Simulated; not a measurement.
# Ba2Ti2O6, r2SCAN +U: a self-consistent calculation at fixed positions

Program: an electronic-structure code (development build), plane waves with its own PAW datasets. The cell matches entry 1513252 of the Crystallography Open Database, at 1.036 times its volume per atom.

## Input

Lengths are in Å, energies in eV and positions fractional. Keys for the starting density, mixing and convergence are left out.

```yaml
crystal:
  lattice:
    - [4.03819522, 0.0, 0.0]
    - [0.0, 8.07639044, 0.0]
    - [0.0, 0.0, 4.0895012]
  atoms:
    - { symbol: Ba, position: [0.0, 0.0, 0.0] }
    - { symbol: Ba, position: [0.0, 0.5, 0.0] }
    - { symbol: Ti, position: [0.5, 0.25, 0.476] }
    - { symbol: Ti, position: [0.5, 0.75, 0.476] }
    - { symbol: O, position: [0.5, 0.25, 0.043] }
    - { symbol: O, position: [0.5, 0.75, 0.043] }
    - { symbol: O, position: [0.0, 0.25, 0.533] }
    - { symbol: O, position: [0.0, 0.75, 0.533] }
    - { symbol: O, position: [0.5, 0.0, 0.533] }
    - { symbol: O, position: [0.5, 0.5, 0.533] }
kpoints:
  mp_grid: { grid: [5, 3, 5], shift: [0.0, 0.5, 0.0] }
magnetization:
  spin_polarized: true
scf:
  occupations: { method: fermi_dirac }
hamiltonian:
  pseudopotentials: { kind: paw }
  xc: r2scan
  hubbard:
    projectors: all-electron-ortho-atomic
    sites: [{ species: Ti, l: d, u_eff: 1.91 }]
basis:
  ecutwfc: 500
```

## Result

- Free energy: -20364.2154 eV per cell, -2036.4215 eV per atom (its zero depends on the PAW datasets)
- Energy extrapolated to zero smearing: -20364.2154 eV per cell
- Valence electrons: 80
- k-points at the start of the run: 18
- Spin: collinear, with every site's spin moment under 0.01 μB

Electrons near each atom are the smooth valence density's integral over a sphere (radii in Å: Ba 1.40, Ti 1.40, O 0.95). The spheres may overlap, only waves up to 11 Å⁻¹ are summed, and the values aren't ionic charges.

| Atom | Electrons |
|---|---|
| Ba 1 | 7.41 |
| Ba 2 | 7.41 |
| Ti 3 | 11.71 |
| Ti 4 | 11.71 |
| O 5 | 5.77 |
| O 6 | 5.77 |
| O 7 | 5.73 |
| O 8 | 5.73 |
| O 9 | 5.73 |
| O 10 | 5.73 |

Long-wave Fourier components of the smooth valence density, as its integral over the cell times exp(-iG·r), in electrons:

| h k l | d, Å | Re | Im |
|---|---|---|---|
| 0 0 1 | 4.090 | -16.9 | -1.13 |
| 0 2 0 | 4.038 | -17.0 | 0.00 |
| 1 0 0 | 4.038 | -17.0 | 0.00 |
| 0 2 1 | 2.873 | 11.3 | 4.51 |
| 0 2 -1 | 2.873 | 11.3 | -4.51 |
| 1 0 1 | 2.873 | 11.3 | 4.51 |
| 1 0 -1 | 2.873 | 11.3 | -4.51 |
| 1 2 0 | 2.855 | 11.0 | 0.00 |
| 1 -2 0 | 2.855 | 11.0 | 0.00 |
| 1 2 1 | 2.341 | 14.1 | -6.84 |
| 1 2 -1 | 2.341 | 14.1 | 6.84 |
| 1 -2 1 | 2.341 | 14.1 | -6.84 |
| 1 -2 -1 | 2.341 | 14.1 | 6.84 |
| 0 0 2 | 2.045 | 28.3 | -5.51 |

This state isn't known to be the ground state.
